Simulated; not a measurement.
# C2Li2Br6, r2SCAN: a self-consistent calculation at fixed positions

Program: an electronic-structure code (development build), plane waves with its own PAW datasets. The cell is a known structure type with other elements put in, at an estimated volume. It was generated, and needn't be a real material.

## Input

Lengths are in Å, energies in eV and positions fractional. Keys for the starting density, mixing and convergence are left out.

```yaml
crystal:
  lattice:
    - [3.349613, 5.801697, 0.0]
    - [-3.349613, 5.801697, 0.0]
    - [0.0, 0.0, 5.722178]
  atoms:
    - { symbol: C, position: [0.0, 0.0, 0.0] }
    - { symbol: C, position: [0.0, 0.0, 0.5] }
    - { symbol: Li, position: [0.3333, 0.3334, 0.75] }
    - { symbol: Li, position: [0.6666, 0.6667, 0.25] }
    - { symbol: Br, position: [0.157, 0.686, 0.25] }
    - { symbol: Br, position: [0.314, 0.843, 0.75] }
    - { symbol: Br, position: [0.157, 0.157, 0.25] }
    - { symbol: Br, position: [0.843, 0.314, 0.75] }
    - { symbol: Br, position: [0.686, 0.157, 0.25] }
    - { symbol: Br, position: [0.843, 0.843, 0.75] }
kpoints:
  mp_grid: { grid: [3, 3, 3], shift: [0.0, 0.0, 0.5] }
magnetization:
  spin_polarized: false
scf:
  occupations: { method: fermi_dirac, width: 0.0333 }
  lower_state_search: "off"
hamiltonian:
  pseudopotentials: { kind: paw }
  xc: r2scan
basis:
  ecutwfc: 500
```

## Result

- Free energy: -17666.1322 eV per cell, -1766.6132 eV per atom (its zero depends on the PAW datasets)
- Energy extrapolated to zero smearing: -17666.1322 eV per cell
- Valence electrons: 56
- k-points at the start of the run: 8
- Spin: not polarised

Electrons near each atom are the smooth valence density's integral over a sphere (radii in Å: C 1.06, Li 1.40, Br 1.40). The spheres may overlap, only waves up to 11 Å⁻¹ are summed, and the values aren't ionic charges.

| Atom | Electrons |
|---|---|
| C 1 | 3.25 |
| C 2 | 3.25 |
| Li 3 | 2.12 |
| Li 4 | 2.12 |
| Br 5 | 6.13 |
| Br 6 | 6.13 |
| Br 7 | 6.13 |
| Br 8 | 6.13 |
| Br 9 | 6.13 |
| Br 10 | 6.13 |

Long-wave Fourier components of the smooth valence density, as its integral over the cell times exp(-iG·r), in electrons:

| h k l | d, Å | Re | Im |
|---|---|---|---|
| 0 1 0 | 5.802 | 12.2 | 0.00 |
| 1 0 0 | 5.802 | 12.2 | 0.00 |
| 1 1 0 | 5.802 | 12.2 | 0.00 |
| 0 1 1 | 4.074 | -3.10 | 0.00 |
| 0 1 -1 | 4.074 | 3.10 | 0.00 |
| 1 0 1 | 4.074 | -3.10 | 0.00 |
| 1 0 -1 | 4.074 | 3.10 | 0.00 |
| 1 1 1 | 4.074 | 3.10 | 0.00 |
| 1 1 -1 | 4.074 | -3.10 | 0.00 |
| 1 -1 0 | 3.350 | 1.51 | 0.00 |
| 1 2 0 | 3.350 | 1.51 | 0.00 |
| 2 1 0 | 3.350 | 1.51 | 0.00 |
| 0 2 0 | 2.901 | -5.44 | 0.00 |
| 2 0 0 | 2.901 | -5.44 | 0.00 |

This state isn't known to be the ground state.
